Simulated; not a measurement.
# Se8Hg2In4, r2SCAN: a self-consistent calculation at fixed positions

Program: an electronic-structure code (development build), plane waves with its own PAW datasets. The cell is a slab in vacuum. It was generated, and needn't be a real material.

## Input

Lengths are in Å, energies in eV and positions fractional. Keys for the starting density, mixing and convergence are left out.

```yaml
crystal:
  lattice:
    - [5.957197, 0.0, 0.0]
    - [0.090051, -5.921608, 0.0]
    - [0.0, 0.0, 21.870986]
  atoms:
    - { symbol: Se, position: [0.843753, 0.798761, 0.229438] }
    - { symbol: Se, position: [0.349566, 0.292905, 0.511593] }
    - { symbol: Se, position: [0.307285, 0.864597, 0.121616] }
    - { symbol: Se, position: [0.813064, 0.312888, 0.389195] }
    - { symbol: Se, position: [0.318094, 0.341698, 0.246742] }
    - { symbol: Se, position: [0.807543, 0.821466, 0.51549] }
    - { symbol: Se, position: [0.829254, 0.35324, 0.113738] }
    - { symbol: Se, position: [0.321103, 0.865565, 0.392033] }
    - { symbol: Hg, position: [0.04993, 0.036906, 0.041477] }
    - { symbol: Hg, position: [0.538664, 0.543703, 0.331554] }
    - { symbol: In, position: [0.576386, 0.04205, 0.167691] }
    - { symbol: In, position: [0.14422, 0.567869, 0.445917] }
    - { symbol: In, position: [0.568277, 0.598533, 0.035932] }
    - { symbol: In, position: [0.090451, 0.042178, 0.313389] }
kpoints:
  mp_grid: { grid: [3, 3, 1], shift: [0.5, 0.5, 0.0] }
magnetization:
  spin_polarized: false
scf:
  occupations: { method: fermi_dirac }
  lower_state_search: "off"
hamiltonian:
  pseudopotentials: { kind: paw }
  xc: r2scan
basis:
  ecutwfc: 500
```

## Result

- Free energy: -93926.9859 eV per cell, -6709.0704 eV per atom (its zero depends on the PAW datasets)
- Energy extrapolated to zero smearing: -93926.7896 eV per cell
- Valence electrons: 220
- k-points at the start of the run: 5
- Spin: not polarised

Electrons near each atom are the smooth valence density's integral over a sphere (radii in Å: Se 1.40, Hg 1.40, In 1.40). The spheres may overlap, only waves up to 11 Å⁻¹ are summed, and the values aren't ionic charges.

| Atom | Electrons |
|---|---|
| Se 1 | 14.94 |
| Se 2 | 14.76 |
| Se 3 | 15.32 |
| Se 4 | 14.98 |
| Se 5 | 14.98 |
| Se 6 | 14.59 |
| Se 7 | 14.95 |
| Se 8 | 15.19 |
| Hg 9 | 18.51 |
| Hg 10 | 18.64 |
| In 11 | 11.70 |
| In 12 | 11.49 |
| In 13 | 11.29 |
| In 14 | 11.39 |

Long-wave Fourier components of the smooth valence density, as its integral over the cell times exp(-iG·r), in electrons:

| h k l | d, Å | Re | Im |
|---|---|---|---|
| 0 0 1 | 21.871 | -19.2 | -123 |
| 0 0 2 | 10.935 | 21.3 | -3.00 |
| 0 0 3 | 7.290 | -5.90 | -38.4 |
| 1 0 0 | 5.957 | -4.17 | -5.78 |
| 0 1 0 | 5.922 | 6.04 | 3.41 |
| 1 0 1 | 5.747 | 3.36 | 16.7 |
| 1 0 -1 | 5.747 | 9.11 | 1.60 |
| 0 1 1 | 5.716 | 21.7 | -3.72 |
| 0 1 -1 | 5.716 | 21.0 | 1.60 |
| 0 0 4 | 5.468 | 3.51 | -24.7 |
| 1 0 2 | 5.231 | 23.9 | -7.02 |
| 1 0 -2 | 5.231 | 1.69 | -0.36 |
| 0 1 2 | 5.207 | 0.42 | -21.0 |
| 0 1 -2 | 5.207 | 2.31 | 27.2 |

This state isn't known to be the ground state.
